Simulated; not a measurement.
# Lu4Si4Hf4, PBE: a self-consistent calculation at fixed positions

Program: an electronic-structure code (development build), plane waves with its own PAW datasets. The cell is a known structure type with other elements put in, then strained and with its atoms displaced. It was generated, and needn't be a real material.

## Input

Lengths are in Å, energies in eV and positions fractional. Keys for the starting density, mixing and convergence are left out.

```yaml
crystal:
  lattice:
    - [7.047737, -0.193798, -0.112652]
    - [-0.112585, 3.948623, 0.066649]
    - [-0.129484, 0.131868, 8.139887]
  atoms:
    - { symbol: Lu, position: [0.030332, 0.264088, 0.67747] }
    - { symbol: Lu, position: [0.474647, 0.759667, 0.179566] }
    - { symbol: Lu, position: [0.523366, 0.246732, 0.820532] }
    - { symbol: Lu, position: [0.977738, 0.7588, 0.319692] }
    - { symbol: Si, position: [0.277754, 0.235004, 0.376115] }
    - { symbol: Si, position: [0.227286, 0.757824, 0.871172] }
    - { symbol: Si, position: [0.778961, 0.247514, 0.126781] }
    - { symbol: Si, position: [0.721362, 0.748623, 0.622863] }
    - { symbol: Hf, position: [0.141499, 0.237176, 0.049602] }
    - { symbol: Hf, position: [0.358836, 0.753247, 0.55588] }
    - { symbol: Hf, position: [0.632705, 0.252739, 0.445994] }
    - { symbol: Hf, position: [0.864186, 0.744244, 0.942626] }
kpoints:
  mp_grid: { grid: [3, 5, 3], shift: [0.0, 0.0, 0.0] }
magnetization:
  spin_polarized: false
scf:
  occupations: { method: fermi_dirac }
  lower_state_search: "off"
hamiltonian:
  pseudopotentials: { kind: paw }
  xc: pbe
basis:
  ecutwfc: 420
```

## Result

- Free energy: -124362.6258 eV per cell, -10363.5522 eV per atom (its zero depends on the PAW datasets)
- Energy extrapolated to zero smearing: -124362.4265 eV per cell
- Valence electrons: 220
- k-points at the start of the run: 23
- Spin: not polarised

Electrons near each atom are the smooth valence density's integral over a sphere (radii in Å: Lu 1.40, Si 1.40, Hf 1.40). The spheres may overlap, only waves up to 11 Å⁻¹ are summed, and the values aren't ionic charges.

| Atom | Electrons |
|---|---|
| Lu 1 | 23.05 |
| Lu 2 | 23.03 |
| Lu 3 | 23.05 |
| Lu 4 | 23.04 |
| Si 5 | 3.86 |
| Si 6 | 3.83 |
| Si 7 | 3.76 |
| Si 8 | 3.81 |
| Hf 9 | 24.36 |
| Hf 10 | 24.41 |
| Hf 11 | 24.38 |
| Hf 12 | 24.34 |

Long-wave Fourier components of the smooth valence density, as its integral over the cell times exp(-iG·r), in electrons:

| h k l | d, Å | Re | Im |
|---|---|---|---|
| 0 0 1 | 8.134 | -0.17 | 1.23 |
| 1 0 0 | 7.037 | -0.58 | -2.85 |
| 1 0 -1 | 5.404 | 18.8 | -0.25 |
| 1 0 1 | 5.243 | 20.2 | 0.89 |
| 0 0 2 | 4.067 | 13.6 | 0.77 |
| 0 1 0 | 3.943 | 2.27 | 0.06 |
| 0 1 1 | 3.593 | 39.2 | -3.68 |
| 1 0 -2 | 3.568 | 39.7 | -1.45 |
| 1 -1 0 | 3.523 | -0.99 | -3.71 |
| 2 0 0 | 3.518 | 52.8 | -1.31 |
| 0 1 -1 | 3.504 | -35.6 | 3.71 |
| 1 0 2 | 3.475 | -39.0 | -0.21 |
| 1 1 0 | 3.361 | -2.21 | -0.63 |
| 1 -1 -1 | 3.286 | 44.8 | 0.11 |

This state isn't known to be the ground state.
